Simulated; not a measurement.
# Co3B2Ho, PBE: a self-consistent calculation at fixed positions

Program: an electronic-structure code (development build), plane waves with its own PAW datasets. The cell is a known structure type with other elements put in, then strained and with its atoms displaced. It was generated, and needn't be a real material.

## Input

Lengths are in Å, energies in eV and positions fractional. Keys for the starting density, mixing and convergence are left out.

```yaml
crystal:
  lattice:
    - [2.493841, 4.298423, 0.018014]
    - [-2.472214, 4.285937, 0.011387]
    - [0.004108, 0.010522, 3.074234]
  atoms:
    - { symbol: Co, position: [0.51568, 0.478998, 0.498489], spin: 3.0 }
    - { symbol: Co, position: [0.493769, 0.014503, 0.523653], spin: -3.0 }
    - { symbol: Co, position: [0.018392, 0.496554, 0.515716], spin: 3.0 }
    - { symbol: B, position: [0.348785, 0.294945, 0.020534] }
    - { symbol: B, position: [0.644903, 0.626285, 0.964963] }
    - { symbol: Ho, position: [0.05226, 0.9614, 0.038712], spin: -4.0 }
kpoints:
  mp_grid: { grid: [4, 4, 6], shift: [0.0, 0.5, 0.5] }
magnetization:
  spin_polarized: true
scf:
  occupations: { method: fermi_dirac }
hamiltonian:
  pseudopotentials: { kind: paw }
  xc: pbe
basis:
  ecutwfc: 420
```

## Result

- Free energy: -27011.5886 eV per cell, -4501.9314 eV per atom (its zero depends on the PAW datasets)
- Energy extrapolated to zero smearing: -27011.5048 eV per cell
- Valence electrons: 78
- k-points at the start of the run: 48
- Spin: collinear
- Total spin moment of the cell: about -4.0 μB

Electrons near each atom are the smooth valence density's integral over a sphere (radii in Å: Co 1.39, B 1.15, Ho 1.40). The spheres may overlap, only waves up to 11 Å⁻¹ are summed, and the values aren't ionic charges. The spin moments are the program's own, from other spheres that don't overlap.

| Atom | Electrons | Spin moment, μB |
|---|---|---|
| Co 1 | 17.60 | -0.03 |
| Co 2 | 17.47 | -0.06 |
| Co 3 | 17.24 | -0.12 |
| B 4 | 3.16 | 0.01 |
| B 5 | 3.07 | 0.00 |
| Ho 6 | 19.09 | -3.77 |

Long-wave Fourier components of the smooth valence density, as its integral over the cell times exp(-iG·r), in electrons:

| h k l | d, Å | Re | Im |
|---|---|---|---|
| 1 0 0 | 4.308 | -1.44 | -6.23 |
| 1 1 0 | 4.292 | 0.40 | 0.75 |
| 0 1 0 | 4.289 | -0.50 | -0.12 |
| 0 0 1 | 3.074 | -22.0 | -0.12 |
| 1 0 1 | 2.509 | 19.9 | -6.27 |
| 1 1 1 | 2.507 | 21.6 | -8.86 |
| 0 1 1 | 2.500 | 22.0 | 3.03 |
| 0 1 -1 | 2.497 | 20.9 | 7.42 |
| 1 0 -1 | 2.496 | 21.8 | 0.14 |
| 1 1 -1 | 2.491 | 21.7 | 2.49 |
| 2 1 0 | 2.485 | 1.28 | -1.11 |
| 1 -1 0 | 2.483 | 0.14 | -9.21 |
| 1 2 0 | 2.474 | 1.91 | 1.80 |
| 2 0 0 | 2.154 | 37.5 | -9.64 |

This state isn't known to be the ground state. An open f shell has many self-consistent states, and a run often ends in a higher one.
